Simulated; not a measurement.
# Tl6Y2O2, PBE: a self-consistent calculation at fixed positions

Program: an electronic-structure code (development build), plane waves with its own PAW datasets. The cell is a known structure type with other elements put in, then strained and with its atoms displaced. It was generated, and needn't be a real material.

## Input

Lengths are in Å, energies in eV and positions fractional. Keys for the starting density, mixing and convergence are left out.

```yaml
crystal:
  lattice:
    - [3.178166, 5.699484, -0.111227]
    - [-3.394037, 5.824118, -0.165667]
    - [0.048447, -0.142265, 5.978263]
  atoms:
    - { symbol: Tl, position: [0.162394, 0.158107, 0.251955] }
    - { symbol: Tl, position: [0.840976, 0.317854, 0.751057] }
    - { symbol: Tl, position: [0.683525, 0.159532, 0.257714] }
    - { symbol: Tl, position: [0.82952, 0.850576, 0.749367] }
    - { symbol: Tl, position: [0.160644, 0.680821, 0.25064] }
    - { symbol: Tl, position: [0.316463, 0.844038, 0.743613] }
    - { symbol: "Y", position: [0.658824, 0.666718, 0.245953] }
    - { symbol: "Y", position: [0.333751, 0.32868, 0.749487] }
    - { symbol: O, position: [0.005334, 0.995041, 0.002429] }
    - { symbol: O, position: [0.99171, 0.000337, 0.506332] }
kpoints:
  mp_grid: { grid: [3, 3, 3], shift: [0.0, 0.5, 0.0] }
magnetization:
  spin_polarized: false
scf:
  occupations: { method: fermi_dirac }
  lower_state_search: "off"
hamiltonian:
  pseudopotentials: { kind: paw }
  xc: pbe
basis:
  ecutwfc: 420
```

## Result

- Free energy: -77493.0526 eV per cell, -7749.3053 eV per atom (its zero depends on the PAW datasets)
- Energy extrapolated to zero smearing: -77492.9041 eV per cell
- Valence electrons: 112
- k-points at the start of the run: 14
- Spin: not polarised

Electrons near each atom are the smooth valence density's integral over a sphere (radii in Å: Tl 1.40, Y 1.40, O 0.95). The spheres may overlap, only waves up to 11 Å⁻¹ are summed, and the values aren't ionic charges.

| Atom | Electrons |
|---|---|
| Tl 1 | 11.36 |
| Tl 2 | 11.38 |
| Tl 3 | 11.38 |
| Tl 4 | 11.37 |
| Tl 5 | 11.37 |
| Tl 6 | 11.38 |
| Y 7 | 8.77 |
| Y 8 | 8.77 |
| O 9 | 5.63 |
| O 10 | 5.66 |

Long-wave Fourier components of the smooth valence density, as its integral over the cell times exp(-iG·r), in electrons:

| h k l | d, Å | Re | Im |
|---|---|---|---|
| 0 0 1 | 5.973 | -0.91 | 0.14 |
| 0 1 0 | 5.798 | 17.7 | -0.46 |
| 1 1 0 | 5.754 | 16.8 | -0.18 |
| 1 0 0 | 5.615 | 15.6 | 0.11 |
| 1 1 -1 | 4.245 | -2.30 | 0.00 |
| 0 1 -1 | 4.239 | 0.76 | -0.59 |
| 1 0 -1 | 4.112 | 2.78 | -0.26 |
| 0 1 1 | 4.085 | -2.01 | 1.34 |
| 1 0 1 | 4.070 | -2.40 | -0.10 |
| 1 1 1 | 4.049 | 1.54 | -1.00 |
| 1 2 0 | 3.367 | 5.76 | 1.03 |
| 1 -1 0 | 3.284 | 5.56 | 0.81 |
| 2 1 0 | 3.260 | 5.46 | 0.71 |
| 1 2 -1 | 2.997 | -0.14 | -0.25 |

This state isn't known to be the ground state.
